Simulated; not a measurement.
# S2GeSiZr2, r2SCAN: a self-consistent calculation at fixed positions

Program: an electronic-structure code (development build), plane waves with its own PAW datasets. The cell is a crystal's, with a point defect. It was generated, and needn't be a real material.

## Input

Lengths are in Å, energies in eV and positions fractional. Keys for the starting density, mixing and convergence are left out.

```yaml
crystal:
  lattice:
    - [3.539088, -0.026807, -0.034293]
    - [-0.026807, 3.597699, -0.00193]
    - [-0.077944, -0.004386, 8.114781]
  atoms:
    - { symbol: S, position: [0.954787, 0.510642, 0.636414] }
    - { symbol: S, position: [0.501009, 0.993622, 0.353207] }
    - { symbol: Ge, position: [0.899751, 0.016615, 0.022104] }
    - { symbol: Si, position: [0.517678, 0.486266, 0.011087] }
    - { symbol: Zr, position: [0.946317, 0.484288, 0.253351] }
    - { symbol: Zr, position: [0.53714, 0.026533, 0.72119] }
kpoints:
  mp_grid: { grid: [5, 5, 3], shift: [0.5, 0.0, 0.0] }
magnetization:
  spin_polarized: false
scf:
  occupations: { method: cold, width: 0.2139 }
  lower_state_search: "off"
hamiltonian:
  pseudopotentials: { kind: paw }
  xc: r2scan
basis:
  ecutwfc: 500
```

## Result

- Free energy: -15149.4139 eV per cell, -2524.9023 eV per atom (its zero depends on the PAW datasets)
- Energy extrapolated to zero smearing: -15149.4164 eV per cell
- Valence electrons: 54
- k-points at the start of the run: 38
- Spin: not polarised

Electrons near each atom are the smooth valence density's integral over a sphere (radii in Å: S 1.32, Ge 1.40, Si 1.40, Zr 1.40). The spheres may overlap, only waves up to 11 Å⁻¹ are summed, and the values aren't ionic charges.

| Atom | Electrons |
|---|---|
| S 1 | 5.60 |
| S 2 | 5.54 |
| Ge 3 | 13.62 |
| Si 4 | 3.86 |
| Zr 5 | 10.33 |
| Zr 6 | 10.07 |

Long-wave Fourier components of the smooth valence density, as its integral over the cell times exp(-iG·r), in electrons:

| h k l | d, Å | Re | Im |
|---|---|---|---|
| 0 0 1 | 8.114 | 7.56 | -2.47 |
| 0 0 2 | 4.057 | -4.00 | -5.92 |
| 0 1 0 | 3.597 | 8.81 | -2.81 |
| 1 0 0 | 3.538 | 6.67 | 11.5 |
| 0 1 -1 | 3.290 | 7.58 | -7.96 |
| 0 1 1 | 3.287 | 7.99 | 5.55 |
| 1 0 -1 | 3.267 | 6.87 | 13.9 |
| 1 0 1 | 3.221 | 8.60 | -3.40 |
| 0 0 3 | 2.704 | 15.6 | -2.78 |
| 0 1 -2 | 2.693 | 8.59 | 0.28 |
| 1 0 -2 | 2.692 | 3.93 | 6.49 |
| 0 1 2 | 2.690 | 7.58 | 0.30 |
| 1 0 2 | 2.641 | 8.80 | -1.72 |
| 1 -1 0 | 2.542 | -5.89 | 4.35 |

This state isn't known to be the ground state.
